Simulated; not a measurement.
# S2O6Be2, PBE: a self-consistent calculation at fixed positions

Program: an electronic-structure code (development build), plane waves with its own PAW datasets. The cell is a known structure type with other elements put in, at an estimated volume. It was generated, and needn't be a real material.

## Input

Lengths are in Å, energies in eV and positions fractional. Keys for the starting density, mixing and convergence are left out.

```yaml
crystal:
  lattice:
    - [2.427295, 4.204192, 0.0]
    - [-2.427295, 4.204192, 0.0]
    - [0.0, -2.802794, 4.647463]
  atoms:
    - { symbol: S, position: [0.3428, 0.3428, 0.0284] }
    - { symbol: S, position: [0.6572, 0.6572, 0.9716] }
    - { symbol: O, position: [0.5368, 0.943, 0.7767] }
    - { symbol: O, position: [0.2969, 0.5368, 0.7767] }
    - { symbol: O, position: [0.943, 0.2969, 0.7767] }
    - { symbol: O, position: [0.4632, 0.057, 0.2233] }
    - { symbol: O, position: [0.7031, 0.4632, 0.2233] }
    - { symbol: O, position: [0.057, 0.7031, 0.2233] }
    - { symbol: Be, position: [0.1446, 0.1446, 0.4338] }
    - { symbol: Be, position: [0.8554, 0.8554, 0.5662] }
kpoints:
  mp_grid: { grid: [5, 5, 4], shift: [0.5, 0.5, 0.0] }
magnetization:
  spin_polarized: false
scf:
  occupations: { method: fermi_dirac, width: 0.0261 }
  lower_state_search: "off"
hamiltonian:
  pseudopotentials: { kind: paw }
  xc: pbe
basis:
  ecutwfc: 420
```

## Result

- Free energy: -5383.2071 eV per cell, -538.3207 eV per atom (its zero depends on the PAW datasets)
- Energy extrapolated to zero smearing: -5383.2071 eV per cell
- Valence electrons: 52
- k-points at the start of the run: 51
- Spin: not polarised

Electrons near each atom are the smooth valence density's integral over a sphere (radii in Å: S 1.32, O 0.95, Be 1.31). The spheres may overlap, only waves up to 11 Å⁻¹ are summed, and the values aren't ionic charges.

| Atom | Electrons |
|---|---|
| S 1 | 6.46 |
| S 2 | 6.46 |
| O 3 | 5.74 |
| O 4 | 5.74 |
| O 5 | 5.74 |
| O 6 | 5.74 |
| O 7 | 5.74 |
| O 8 | 5.74 |
| Be 9 | 1.47 |
| Be 10 | 1.47 |

Long-wave Fourier components of the smooth valence density, as its integral over the cell times exp(-iG·r), in electrons:

| h k l | d, Å | Re | Im |
|---|---|---|---|
| 0 0 1 | 4.647 | 11.2 | 0.00 |
| 1 1 -1 | 4.025 | -6.18 | 0.00 |
| 0 1 0 | 4.025 | -6.18 | 0.00 |
| 1 0 0 | 4.025 | -6.18 | 0.00 |
| 0 1 -1 | 3.600 | -6.83 | 0.00 |
| 1 0 -1 | 3.600 | -6.83 | 0.00 |
| 1 1 0 | 3.600 | -6.83 | 0.00 |
| 1 1 -2 | 2.683 | -0.34 | 0.00 |
| 0 1 1 | 2.683 | -0.34 | 0.00 |
| 1 0 1 | 2.683 | -0.34 | 0.00 |
| 1 2 -1 | 2.427 | -7.07 | 0.00 |
| 2 1 -1 | 2.427 | -7.07 | 0.00 |
| 1 -1 0 | 2.427 | -7.07 | 0.00 |
| 0 1 -2 | 2.324 | 0.71 | 0.00 |

This state isn't known to be the ground state.
